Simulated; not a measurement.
# Tl2Ba3Cl2O5, PBE: a self-consistent calculation at fixed positions

Program: an electronic-structure code (development build), plane waves with its own PAW datasets. The cell is strained, with displaced atoms. It was generated, and needn't be a real material.

## Input

Lengths are in Å, energies in eV and positions fractional. Keys for the starting density, mixing and convergence are left out.

```yaml
crystal:
  lattice:
    - [0.041437, 4.351387, 0.030427]
    - [4.375986, 0.041437, 0.189655]
    - [1.655713, 2.107694, -12.586376]
  atoms:
    - { symbol: Tl, position: [0.555921, 0.558632, 0.832382] }
    - { symbol: Tl, position: [0.391735, 0.435257, 0.147711] }
    - { symbol: Ba, position: [0.046283, 0.989785, 0.996867] }
    - { symbol: Ba, position: [0.172767, 0.178411, 0.653553] }
    - { symbol: Ba, position: [0.744367, 0.813824, 0.339791] }
    - { symbol: Cl, position: [0.706089, 0.690628, 0.573987] }
    - { symbol: Cl, position: [0.278113, 0.307515, 0.419222] }
    - { symbol: O, position: [0.507496, 0.534987, 0.002741] }
    - { symbol: O, position: [0.596988, 0.071679, 0.814446] }
    - { symbol: O, position: [0.125225, 0.639358, 0.824361] }
    - { symbol: O, position: [0.407738, 0.891209, 0.169429] }
    - { symbol: O, position: [0.902908, 0.487322, 0.191511] }
kpoints:
  mp_grid: { grid: [4, 4, 2], shift: [0.0, 0.5, 0.5] }
magnetization:
  spin_polarized: false
scf:
  occupations: { method: fermi_dirac }
  lower_state_search: "off"
hamiltonian:
  pseudopotentials: { kind: paw }
  xc: pbe
basis:
  ecutwfc: 420
```

## Result

- Free energy: -45739.2494 eV per cell, -3811.6041 eV per atom (its zero depends on the PAW datasets)
- Energy extrapolated to zero smearing: -45739.2336 eV per cell
- Valence electrons: 100
- k-points at the start of the run: 16
- Spin: not polarised

Electrons near each atom are the smooth valence density's integral over a sphere (radii in Å: Tl 1.40, Ba 1.40, Cl 1.28, O 0.95). The spheres may overlap, only waves up to 11 Å⁻¹ are summed, and the values aren't ionic charges.

| Atom | Electrons |
|---|---|
| Tl 1 | 11.63 |
| Tl 2 | 11.79 |
| Ba 3 | 7.33 |
| Ba 4 | 7.33 |
| Ba 5 | 7.39 |
| Cl 6 | 6.26 |
| Cl 7 | 6.27 |
| O 8 | 5.76 |
| O 9 | 5.57 |
| O 10 | 5.65 |
| O 11 | 5.60 |
| O 12 | 5.58 |

Long-wave Fourier components of the smooth valence density, as its integral over the cell times exp(-iG·r), in electrons:

| h k l | d, Å | Re | Im |
|---|---|---|---|
| 0 0 1 | 12.660 | 16.8 | 0.44 |
| 0 0 2 | 6.330 | -9.29 | -0.85 |
| 0 1 0 | 4.363 | -15.4 | 6.05 |
| 1 0 0 | 4.297 | -16.3 | -3.94 |
| 1 0 1 | 4.279 | -10.7 | -4.52 |
| 0 1 1 | 4.239 | -8.38 | 5.83 |
| 0 0 3 | 4.220 | -17.6 | -2.78 |
| 0 1 -1 | 4.020 | -6.81 | 1.01 |
| 1 0 -1 | 3.887 | -5.88 | -3.54 |
| 1 0 2 | 3.847 | -4.84 | -3.54 |
| 0 1 2 | 3.746 | -2.85 | -0.01 |
| 0 1 -2 | 3.457 | 7.78 | -2.78 |
| 1 0 -2 | 3.321 | 9.58 | -0.62 |
| 1 0 3 | 3.279 | 5.65 | 7.11 |

This state isn't known to be the ground state.
